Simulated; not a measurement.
# Pt8Se16, r2SCAN: a self-consistent calculation at fixed positions

Program: an electronic-structure code (development build), plane waves with its own PAW datasets. The cell is a crystal's, with a point defect. It was generated, and needn't be a real material.

## Input

Lengths are in Å, energies in eV and positions fractional. Keys for the starting density, mixing and convergence are left out.

```yaml
crystal:
  lattice:
    - [12.5884, -0.009324, -0.015008]
    - [-0.004662, 6.27177, -0.005292]
    - [-0.007504, -0.005292, 6.299649]
  atoms:
    - { symbol: Pt, position: [0.013613, 0.968164, 0.009792] }
    - { symbol: Pt, position: [0.498134, 0.991535, 0.998195] }
    - { symbol: Pt, position: [0.239679, 0.002461, 0.457709] }
    - { symbol: Pt, position: [0.741715, 0.97373, 0.520261] }
    - { symbol: Pt, position: [0.24639, 0.490461, 0.976799] }
    - { symbol: Pt, position: [0.756396, 0.472303, 0.999335] }
    - { symbol: Pt, position: [0.987324, 0.534516, 0.491124] }
    - { symbol: Se, position: [0.501817, 0.512022, 0.512723] }
    - { symbol: Se, position: [0.195512, 0.36222, 0.378239] }
    - { symbol: Se, position: [0.688965, 0.349512, 0.34526] }
    - { symbol: Se, position: [0.058742, 0.619005, 0.884058] }
    - { symbol: Se, position: [0.57369, 0.654582, 0.891659] }
    - { symbol: Pt, position: [0.441279, 0.155649, 0.628318] }
    - { symbol: Se, position: [0.934042, 0.160667, 0.607852] }
    - { symbol: Se, position: [0.314038, 0.885786, 0.122721] }
    - { symbol: Se, position: [0.801862, 0.892401, 0.141288] }
    - { symbol: Se, position: [0.310328, 0.639134, 0.649327] }
    - { symbol: Se, position: [0.814118, 0.625768, 0.632046] }
    - { symbol: Se, position: [0.443728, 0.382597, 0.132491] }
    - { symbol: Se, position: [0.939058, 0.342798, 0.135868] }
    - { symbol: Se, position: [0.058491, 0.850507, 0.410239] }
    - { symbol: Se, position: [0.58618, 0.885776, 0.349672] }
    - { symbol: Se, position: [0.177497, 0.074521, 0.852032] }
    - { symbol: Se, position: [0.690177, 0.127663, 0.889727] }
kpoints:
  mp_grid: { grid: [2, 3, 3], shift: [0.0, 0.5, 0.5] }
magnetization:
  spin_polarized: false
scf:
  occupations: { method: fermi_dirac }
  lower_state_search: "off"
hamiltonian:
  pseudopotentials: { kind: paw }
  xc: r2scan
basis:
  ecutwfc: 500
```

## Result

- Free energy: -187943.1145 eV per cell, -7830.9631 eV per atom (its zero depends on the PAW datasets)
- Energy extrapolated to zero smearing: -187942.8555 eV per cell
- Valence electrons: 400
- k-points at the start of the run: 10
- Spin: not polarised

Electrons near each atom are the smooth valence density's integral over a sphere (radii in Å: Pt 1.40, Se 1.40). The spheres may overlap, only waves up to 11 Å⁻¹ are summed, and the values aren't ionic charges.

| Atom | Electrons |
|---|---|
| Pt 1 | 17.00 |
| Pt 2 | 17.06 |
| Pt 3 | 17.09 |
| Pt 4 | 17.13 |
| Pt 5 | 16.89 |
| Pt 6 | 17.05 |
| Pt 7 | 17.19 |
| Se 8 | 14.93 |
| Se 9 | 14.95 |
| Se 10 | 14.94 |
| Se 11 | 15.03 |
| Se 12 | 14.99 |
| Pt 13 | 16.81 |
| Se 14 | 14.89 |
| Se 15 | 15.00 |
| Se 16 | 14.91 |
| Se 17 | 14.96 |
| Se 18 | 15.09 |
| Se 19 | 14.83 |
| Se 20 | 14.92 |
| Se 21 | 15.25 |
| Se 22 | 15.15 |
| Se 23 | 14.98 |
| Se 24 | 15.04 |

Long-wave Fourier components of the smooth valence density, as its integral over the cell times exp(-iG·r), in electrons:

| h k l | d, Å | Re | Im |
|---|---|---|---|
| 1 0 0 | 12.588 | 2.40 | 4.58 |
| 0 0 1 | 6.300 | 2.61 | -2.12 |
| 2 0 0 | 6.294 | -4.74 | -7.07 |
| 0 1 0 | 6.272 | 8.03 | 3.05 |
| 1 0 -1 | 5.639 | -12.7 | -0.33 |
| 1 0 1 | 5.628 | -2.13 | 1.07 |
| 1 -1 0 | 5.617 | -6.75 | -6.00 |
| 1 1 0 | 5.610 | -0.83 | 4.27 |
| 2 0 -1 | 4.458 | 2.38 | -6.66 |
| 0 1 -1 | 4.448 | 8.06 | 6.92 |
| 2 0 1 | 4.447 | -2.55 | -3.53 |
| 2 -1 0 | 4.446 | -15.6 | -16.4 |
| 0 1 1 | 4.441 | -5.84 | -6.01 |
| 2 1 0 | 4.439 | 3.48 | -11.4 |

This state isn't known to be the ground state.
